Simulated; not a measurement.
# Sb2Te2I2, PBE: a self-consistent calculation at fixed positions

Program: an electronic-structure code (development build), plane waves with its own PAW datasets. The cell is strained, with displaced atoms. It was generated, and needn't be a real material.

## Input

Lengths are in Å, energies in eV and positions fractional. Keys for the starting density, mixing and convergence are left out.

```yaml
crystal:
  lattice:
    - [7.550771, -0.015866, 0.001282]
    - [0.396245, 5.958728, 3.943746]
    - [-1.172373, -1.016167, 3.949327]
  atoms:
    - { symbol: Sb, position: [0.756771, 0.518043, 0.616168] }
    - { symbol: Sb, position: [0.23663, 0.484516, 0.397307] }
    - { symbol: Te, position: [0.091184, 0.251378, 0.904714] }
    - { symbol: Te, position: [0.901114, 0.751273, 0.070988] }
    - { symbol: I, position: [0.629563, 0.201402, 0.19145] }
    - { symbol: I, position: [0.351207, 0.78974, 0.779415] }
kpoints:
  mp_grid: { grid: [3, 3, 5], shift: [0.0, 0.0, 0.0] }
magnetization:
  spin_polarized: false
scf:
  occupations: { method: fermi_dirac }
  lower_state_search: "off"
hamiltonian:
  pseudopotentials: { kind: paw }
  xc: pbe
basis:
  ecutwfc: 420
```

## Result

- Free energy: -41955.9160 eV per cell, -6992.6527 eV per atom (its zero depends on the PAW datasets)
- Energy extrapolated to zero smearing: -41955.9151 eV per cell
- Valence electrons: 96
- k-points at the start of the run: 23
- Spin: not polarised

Electrons near each atom are the smooth valence density's integral over a sphere (radii in Å: Sb 1.40, Te 1.40, I 1.40). The spheres may overlap, only waves up to 11 Å⁻¹ are summed, and the values aren't ionic charges.

| Atom | Electrons |
|---|---|
| Sb 1 | 12.93 |
| Sb 2 | 12.94 |
| Te 3 | 14.09 |
| Te 4 | 14.08 |
| I 5 | 15.05 |
| I 6 | 15.06 |

Long-wave Fourier components of the smooth valence density, as its integral over the cell times exp(-iG·r), in electrons:

| h k l | d, Å | Re | Im |
|---|---|---|---|
| 1 0 0 | 7.178 | 5.69 | -0.57 |
| 0 1 0 | 6.756 | -17.8 | 0.42 |
| 1 1 0 | 5.329 | -3.00 | 1.13 |
| 1 -1 0 | 4.592 | -9.48 | -0.31 |
| 0 1 1 | 3.949 | 5.41 | -2.46 |
| 1 0 -1 | 3.936 | -0.15 | 0.94 |
| 0 0 1 | 3.856 | 9.88 | 2.77 |
| 1 -1 -1 | 3.848 | 9.75 | -2.07 |
| 2 0 0 | 3.589 | -16.0 | -0.96 |
| 2 1 0 | 3.384 | -22.4 | -3.44 |
| 0 2 0 | 3.378 | -20.6 | -1.02 |
| 1 2 0 | 3.247 | 9.03 | 2.27 |
| 1 1 1 | 3.170 | 32.2 | 3.08 |
| 2 0 -1 | 3.152 | 31.5 | 1.89 |

This state isn't known to be the ground state.
